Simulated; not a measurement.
# GeMnF6, PBEsol +U: a self-consistent calculation at fixed positions

Program: an electronic-structure code (development build), plane waves with its own PAW datasets. The cell is a known structure type with other elements put in, then strained and with its atoms displaced. It was generated, and needn't be a real material.

## Input

Lengths are in Å, energies in eV and positions fractional. Keys for the starting density, mixing and convergence are left out.

```yaml
crystal:
  lattice:
    - [2.646656, 4.581631, -0.006443]
    - [-2.580945, 4.543692, 0.003029]
    - [-0.030155, -3.043491, 4.595991]
  atoms:
    - { symbol: Ge, position: [0.001814, 0.000972, 0.997685] }
    - { symbol: Mn, position: [0.497962, 0.487739, 0.500998] }
    - { symbol: F, position: [0.426334, 0.822886, 0.258832] }
    - { symbol: F, position: [0.006287, 0.416626, 0.22505] }
    - { symbol: F, position: [0.822494, 0.023769, 0.240359] }
    - { symbol: F, position: [0.575439, 0.20738, 0.770542] }
    - { symbol: F, position: [0.966634, 0.597049, 0.765112] }
    - { symbol: F, position: [0.199881, 0.972384, 0.752446] }
kpoints:
  mp_grid: { grid: [4, 4, 4], shift: [0.0, 0.0, 0.5] }
magnetization:
  spin_polarized: true
scf:
  occupations: { method: fermi_dirac }
hamiltonian:
  pseudopotentials: { kind: paw }
  xc: pbesol
  hubbard:
    projectors: all-electron-ortho-atomic
    sites: [{ species: Mn, l: d, u_eff: 1.49 }]
    double_counting: amf
basis:
  ecutwfc: 420
```

## Result

- Free energy: -12924.9251 eV per cell, -1615.6156 eV per atom (its zero depends on the PAW datasets)
- Energy extrapolated to zero smearing: -12924.9251 eV per cell
- Valence electrons: 71
- k-points at the start of the run: 32
- Spin: collinear
- Total spin moment of the cell: about 5.0 μB

Electrons near each atom are the smooth valence density's integral over a sphere (radii in Å: Ge 1.40, Mn 1.40, F 0.96). The spheres may overlap, only waves up to 11 Å⁻¹ are summed, and the values aren't ionic charges. The spin moments are the program's own, from other spheres that don't overlap.

| Atom | Electrons | Spin moment, μB |
|---|---|---|
| Ge 1 | 13.48 | 0.00 |
| Mn 2 | 13.41 | 4.42 |
| F 3 | 6.62 | 0.01 |
| F 4 | 6.64 | 0.02 |
| F 5 | 6.65 | 0.01 |
| F 6 | 6.64 | 0.02 |
| F 7 | 6.64 | 0.01 |
| F 8 | 6.63 | 0.02 |

Eigenvalues of the Hubbard occupation matrices (spin up; spin down):

- Mn 2 3d: 0.99 0.99 1.00 1.00 1.00; 0.01 0.02 0.02 0.06 0.06

Long-wave Fourier components of the smooth valence density, as its integral over the cell times exp(-iG·r), in electrons:

| h k l | d, Å | Re | Im |
|---|---|---|---|
| 0 0 1 | 4.595 | 1.60 | 0.24 |
| 1 1 -1 | 4.332 | 5.11 | -0.72 |
| 1 0 0 | 4.328 | 4.94 | 0.51 |
| 0 1 0 | 4.288 | 5.31 | -0.80 |
| 1 0 -1 | 3.812 | 18.9 | 1.60 |
| 1 1 0 | 3.803 | 18.4 | -0.13 |
| 0 1 -1 | 3.768 | 18.1 | 0.37 |
| 1 1 -2 | 2.751 | 22.4 | 0.98 |
| 1 0 1 | 2.746 | 23.4 | 0.12 |
| 0 1 1 | 2.741 | 20.4 | -1.03 |
| 2 1 -1 | 2.646 | 3.22 | 2.23 |
| 1 -1 0 | 2.614 | 5.34 | -2.47 |
| 1 2 -1 | 2.612 | 5.81 | 1.74 |
| 1 0 -2 | 2.364 | -4.98 | 1.22 |

This state isn't known to be the ground state.
